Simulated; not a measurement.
# Sn2Ni4Hf, a composed functional +U: a self-consistent calculation at fixed positions

Program: an electronic-structure code (development build), plane waves with its own PAW datasets. The cell is a crystal's, with a point defect. It was generated, and needn't be a real material.

## Input

Lengths are in Å, energies in eV and positions fractional. Keys for the starting density, mixing and convergence are left out.

```yaml
crystal:
  lattice:
    - [-3.086909, -0.007821, 3.070846]
    - [3.052959, 0.020155, 3.036896]
    - [0.027976, 6.148955, 0.012334]
  atoms:
    - { symbol: Sn, position: [0.999289, 0.040825, 0.009208] }
    - { symbol: Sn, position: [0.51597, 0.48986, 0.506965] }
    - { symbol: Ni, position: [0.988649, 0.499956, 0.252374] }
    - { symbol: Ni, position: [0.492924, 0.015665, 0.762353] }
    - { symbol: Ni, position: [0.944028, 0.53051, 0.736759] }
    - { symbol: Ni, position: [0.479473, 0.019936, 0.245984] }
    - { symbol: Hf, position: [0.004716, 0.005899, 0.489254] }
kpoints:
  mp_grid: { grid: [4, 4, 3], shift: [0.0, 0.0, 0.5] }
magnetization:
  spin_polarized: false
scf:
  occupations: { method: fermi_dirac }
  lower_state_search: "off"
hamiltonian:
  pseudopotentials: { kind: paw }
  xc: { exchange: r2scan, correlation: pbesol }
  hubbard:
    projectors: atomic
    sites: [{ species: Ni, l: d, u: 7.25, j: 0.88 }]
basis:
  ecutwfc: 500
```

## Result

- Free energy: -51231.3590 eV per cell, -7318.7656 eV per atom (its zero depends on the PAW datasets)
- Energy extrapolated to zero smearing: -51231.2888 eV per cell
- Valence electrons: 126
- k-points at the start of the run: 26
- Spin: not polarised

Electrons near each atom are the smooth valence density's integral over a sphere (radii in Å: Sn 1.40, Ni 1.38, Hf 1.40). The spheres may overlap, only waves up to 11 Å⁻¹ are summed, and the values aren't ionic charges.

| Atom | Electrons |
|---|---|
| Sn 1 | 12.43 |
| Sn 2 | 12.51 |
| Ni 3 | 17.85 |
| Ni 4 | 17.74 |
| Ni 5 | 17.87 |
| Ni 6 | 17.81 |
| Hf 7 | 24.11 |

Eigenvalues of the Hubbard occupation matrices (for one spin):

- Ni 3 3d: 0.93 0.93 0.94 0.94 0.95
- Ni 4 3d: 0.93 0.93 0.94 0.94 0.95
- Ni 5 3d: 0.93 0.93 0.94 0.94 0.95
- Ni 6 3d: 0.93 0.93 0.93 0.94 0.95

Long-wave Fourier components of the smooth valence density, as its integral over the cell times exp(-iG·r), in electrons:

| h k l | d, Å | Re | Im |
|---|---|---|---|
| 0 0 1 | 6.149 | -23.0 | -1.84 |
| 1 0 0 | 4.354 | 20.1 | 4.29 |
| 0 1 0 | 4.306 | 20.6 | -4.61 |
| 1 0 -1 | 3.559 | 1.79 | 2.36 |
| 1 0 1 | 3.547 | -8.95 | -4.11 |
| 0 1 1 | 3.543 | -1.39 | -3.33 |
| 0 1 -1 | 3.512 | 5.33 | 0.47 |
| 0 0 2 | 3.074 | -21.3 | 0.23 |
| 1 -1 0 | 3.070 | -19.1 | -12.8 |
| 1 1 0 | 3.054 | -21.4 | -6.09 |
| 1 -1 -1 | 2.756 | -21.1 | 3.00 |
| 1 1 1 | 2.740 | -16.2 | -1.24 |
| 1 -1 1 | 2.736 | -11.8 | 3.88 |
| 1 1 -1 | 2.731 | -16.5 | 0.70 |

This state isn't known to be the ground state.
